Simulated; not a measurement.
# Fe4Si4, PBE with spin-orbit coupling: a self-consistent calculation at fixed positions

Program: an electronic-structure code (development build), plane waves with its own PAW datasets. The cell is a known structure type with other elements put in, at an estimated volume. It was generated, and needn't be a real material.

## Input

Lengths are in Å, energies in eV and positions fractional. Keys for the starting density, mixing and convergence are left out.

```yaml
crystal:
  lattice:
    - [4.654506, 0.0, 0.0]
    - [0.0, 6.310513, 0.0]
    - [0.0, 0.0, 3.383216]
  atoms:
    - { symbol: Fe, position: [0.115, 0.175, 0.25], spin: 4, spin_axis: [0.49096, 0.84794, -0.19991] }
    - { symbol: Fe, position: [0.885, 0.825, 0.75], spin: 4, spin_axis: [0.49096, 0.84794, -0.19991] }
    - { symbol: Fe, position: [0.615, 0.325, 0.25], spin: 4, spin_axis: [0.49096, 0.84794, -0.19991] }
    - { symbol: Fe, position: [0.385, 0.675, 0.75], spin: 4, spin_axis: [0.49096, 0.84794, -0.19991] }
    - { symbol: Si, position: [0.7, 0.87, 0.25] }
    - { symbol: Si, position: [0.3, 0.13, 0.75] }
    - { symbol: Si, position: [0.2, 0.63, 0.25] }
    - { symbol: Si, position: [0.8, 0.37, 0.75] }
kpoints:
  mp_grid: { grid: [4, 3, 5], shift: [0.0, 0.0, 0.5] }
magnetization:
  noncollinear: true
  spin_orbit: true
scf:
  occupations: { method: fermi_dirac }
hamiltonian:
  pseudopotentials: { kind: paw_fr }
  xc: pbe
basis:
  ecutwfc: 420
```

## Result

- Free energy: -20458.7701 eV per cell, -2557.3463 eV per atom (its zero depends on the PAW datasets)
- Energy extrapolated to zero smearing: -20458.6683 eV per cell
- Valence electrons: 80
- k-points at the start of the run: 31
- Spin: spinor wavefunctions
- Total spin moment of the cell: about (3.4, 1.4, 0.0) μB

Electrons near each atom are the smooth valence density's integral over a sphere (radii in Å: Fe 1.40, Si 1.40). The spheres may overlap, only waves up to 11 Å⁻¹ are summed, and the values aren't ionic charges. The spin moments are the program's own, under a smooth weight round each atom that overlaps its neighbours', so an atom can show some of a neighbour's spin and they needn't add up to the total.

| Atom | Electrons | Spin moment (x, y, z), μB |
|---|---|---|
| Fe 1 | 16.65 | 0.82, 0.34, -0.01 |
| Fe 2 | 16.65 | 0.82, 0.34, -0.01 |
| Fe 3 | 16.65 | 0.82, 0.33, -0.01 |
| Fe 4 | 16.65 | 0.82, 0.33, -0.01 |
| Si 5 | 4.68 | 0.04, 0.02, 0.00 |
| Si 6 | 4.68 | 0.04, 0.02, 0.00 |
| Si 7 | 4.68 | 0.04, 0.02, 0.00 |
| Si 8 | 4.68 | 0.04, 0.02, 0.00 |

Long-wave Fourier components of the smooth valence density, as its integral over the cell times exp(-iG·r), in electrons:

| h k l | d, Å | Re | Im |
|---|---|---|---|
| 1 1 0 | 3.746 | 16.1 | 0.00 |
| 1 -1 0 | 3.746 | 16.1 | 0.00 |
| 0 2 0 | 3.155 | -28.4 | 0.00 |
| 0 1 1 | 2.982 | -37.8 | 0.00 |
| 0 1 -1 | 2.982 | 37.8 | 0.00 |
| 1 2 0 | 2.612 | -25.4 | 0.00 |
| 1 -2 0 | 2.612 | 25.4 | 0.00 |
| 1 1 1 | 2.511 | -11.0 | 0.00 |
| 1 1 -1 | 2.511 | 11.0 | 0.00 |
| 1 -1 1 | 2.511 | -11.0 | 0.00 |
| 1 -1 -1 | 2.511 | 11.0 | 0.00 |
| 2 0 0 | 2.327 | 2.92 | 0.00 |
| 2 1 0 | 2.183 | -32.0 | 0.00 |
| 2 -1 0 | 2.183 | 32.0 | 0.00 |

This state isn't known to be the ground state.
